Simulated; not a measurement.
# Ag2Sn2Dy2, a composed functional: a self-consistent calculation at fixed positions

Program: an electronic-structure code (development build), plane waves with its own PAW datasets. The cell is a slab in vacuum. It was generated, and needn't be a real material.

## Input

Lengths are in Å, energies in eV and positions fractional. Keys for the starting density, mixing and convergence are left out.

```yaml
crystal:
  lattice:
    - [7.177358, 0.0, 0.0]
    - [-0.121192, 4.555717, 0.0]
    - [0.0, 0.0, 15.656568]
  atoms:
    - { symbol: Ag, position: [0.361284, 0.643153, 0.048012] }
    - { symbol: Ag, position: [0.806269, 0.090209, 0.143922] }
    - { symbol: Sn, position: [0.761565, 0.572898, 0.025856] }
    - { symbol: Sn, position: [0.253324, 0.98899, 0.139635] }
    - { symbol: Dy, position: [0.007724, 0.505503, 0.217029] }
    - { symbol: Dy, position: [0.534564, 0.530168, 0.208949] }
kpoints:
  mp_grid: { grid: [3, 4, 1], shift: [0.0, 0.0, 0.0] }
magnetization:
  spin_polarized: false
scf:
  occupations: { method: gaussian, width: 0.0488 }
  lower_state_search: "off"
hamiltonian:
  pseudopotentials: { kind: paw }
  xc:
    exchange: { pbe: { weight: 1.0, kappa: 0.471, mu: 0.1224 } }
    correlation: pbe
basis:
  ecutwfc: 420
```

## Result

- Free energy: -47831.3399 eV per cell, -7971.8900 eV per atom (its zero depends on the PAW datasets)
- Energy extrapolated to zero smearing: -47831.2448 eV per cell
- Valence electrons: 106
- k-points at the start of the run: 7
- Spin: not polarised

Electrons near each atom are the smooth valence density's integral over a sphere (radii in Å: Ag 1.40, Sn 1.40, Dy 1.40). The spheres may overlap, only waves up to 11 Å⁻¹ are summed, and the values aren't ionic charges.

| Atom | Electrons |
|---|---|
| Ag 1 | 18.21 |
| Ag 2 | 18.12 |
| Sn 3 | 12.09 |
| Sn 4 | 12.48 |
| Dy 5 | 17.95 |
| Dy 6 | 17.90 |

Long-wave Fourier components of the smooth valence density, as the integral over the cell of the density times exp(-iG·r), in electrons:

| h k l | d, Å | Re | Im |
|---|---|---|---|
| 0 0 1 | 15.657 | 60.8 | -71.0 |
| 0 0 2 | 7.828 | -12.6 | -60.6 |
| 1 0 0 | 7.175 | -4.15 | 6.03 |
| 1 0 1 | 6.523 | -2.74 | 0.50 |
| 1 0 -1 | 6.523 | -11.2 | 4.37 |
| 1 0 2 | 5.289 | -8.64 | -1.72 |
| 1 0 -2 | 5.289 | -12.0 | -5.27 |
| 0 0 3 | 5.219 | -26.5 | -5.15 |
| 0 1 0 | 4.556 | -26.5 | 12.8 |
| 0 1 1 | 4.374 | -9.15 | 28.2 |
| 0 1 -1 | 4.374 | -12.6 | -3.56 |
| 1 0 3 | 4.221 | -13.7 | 3.09 |
| 1 0 -3 | 4.221 | -3.21 | -11.1 |
| 0 1 2 | 3.938 | 8.00 | 12.2 |

This state isn't known to be the ground state. Spin polarisation was switched off, and a magnetic state may lie much lower.
